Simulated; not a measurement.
# Co2P2S2, r2SCAN0: a self-consistent calculation at fixed positions

Program: an electronic-structure code (development build), plane waves with its own PAW datasets. The cell is a known structure type with other elements put in, at an estimated volume. It was generated, and needn't be a real material.

## Input

Lengths are in Å, energies in eV and positions fractional. Keys for the starting density, mixing and convergence are left out.

```yaml
crystal:
  lattice:
    - [4.62261405, 0.0, 0.0]
    - [0.0, 5.5558649, 0.0]
    - [-0.01181143, 0.0, 3.38288853]
  atoms:
    - { symbol: Co, position: [0.24824, 0.0, 0.2448], spin: 3.0 }
    - { symbol: Co, position: [0.75176, 0.5, 0.7552], spin: 3.0 }
    - { symbol: P, position: [0.04766, 0.37149, 0.25547] }
    - { symbol: P, position: [0.95234, 0.87149, 0.74453] }
    - { symbol: S, position: [0.44104, 0.62236, 0.24239] }
    - { symbol: S, position: [0.55896, 0.12236, 0.75761] }
kpoints:
  mp_grid: { grid: [2, 2, 3], shift: [0, 0, 0] }
magnetization:
  spin_polarized: true
scf:
  occupations: { method: gaussian, width: 0.0463 }
hamiltonian:
  pseudopotentials: { kind: paw }
  xc: r2scan0
basis:
  ecutwfc: 500
```

## Result

The hybrid ran on the mesh above. Its free energy and density were then corrected to a 4×3×5 mesh, by adding the change that an r2SCAN run showed between the two meshes.

- Free energy: -13589.3656 eV per cell, -2264.8943 eV per atom (its zero depends on the PAW datasets)
- Valence electrons: 56
- k-points at the start of the run: 8
- Spin: collinear, with every site's spin moment under 0.01 μB

Electrons near each atom are the smooth valence density's integral over a sphere (radii in Å: Co 1.39, P 1.39, S 1.32). The spheres may overlap, only waves up to 11 Å⁻¹ are summed, and the values aren't ionic charges.

| Atom | Electrons |
|---|---|
| Co 1 | 17.23 |
| Co 2 | 17.23 |
| P 3 | 4.68 |
| P 4 | 4.68 |
| S 5 | 5.50 |
| S 6 | 5.50 |

Long-wave Fourier components of the smooth valence density, as the integral over the cell of the density times exp(-iG·r), in electrons:

| h k l | d, Å | Re | Im |
|---|---|---|---|
| 1 0 0 | 4.623 | -1.29 | 0.00 |
| 1 1 0 | 3.554 | 0.64 | -24.6 |
| 1 -1 0 | 3.554 | -0.64 | -24.6 |
| 0 0 1 | 3.383 | 1.03 | 0.00 |
| 0 1 1 | 2.889 | 1.06 | -19.2 |
| 0 1 -1 | 2.889 | -1.06 | 19.2 |
| 0 2 0 | 2.778 | 24.3 | -1.67 |
| 1 0 -1 | 2.735 | 26.1 | 0.00 |
| 1 0 1 | 2.725 | -26.5 | 0.00 |
| 1 1 -1 | 2.453 | 3.49 | 0.60 |
| 1 -1 -1 | 2.453 | -3.49 | 0.60 |
| 1 1 1 | 2.447 | -3.34 | -2.01 |
| 1 -1 1 | 2.447 | 3.34 | -2.01 |
| 1 2 0 | 2.381 | 0.16 | 4.60 |

This state isn't known to be the ground state. A hybrid can settle in a wrong state on a partly filled d or f shell, so these values are doubtful.
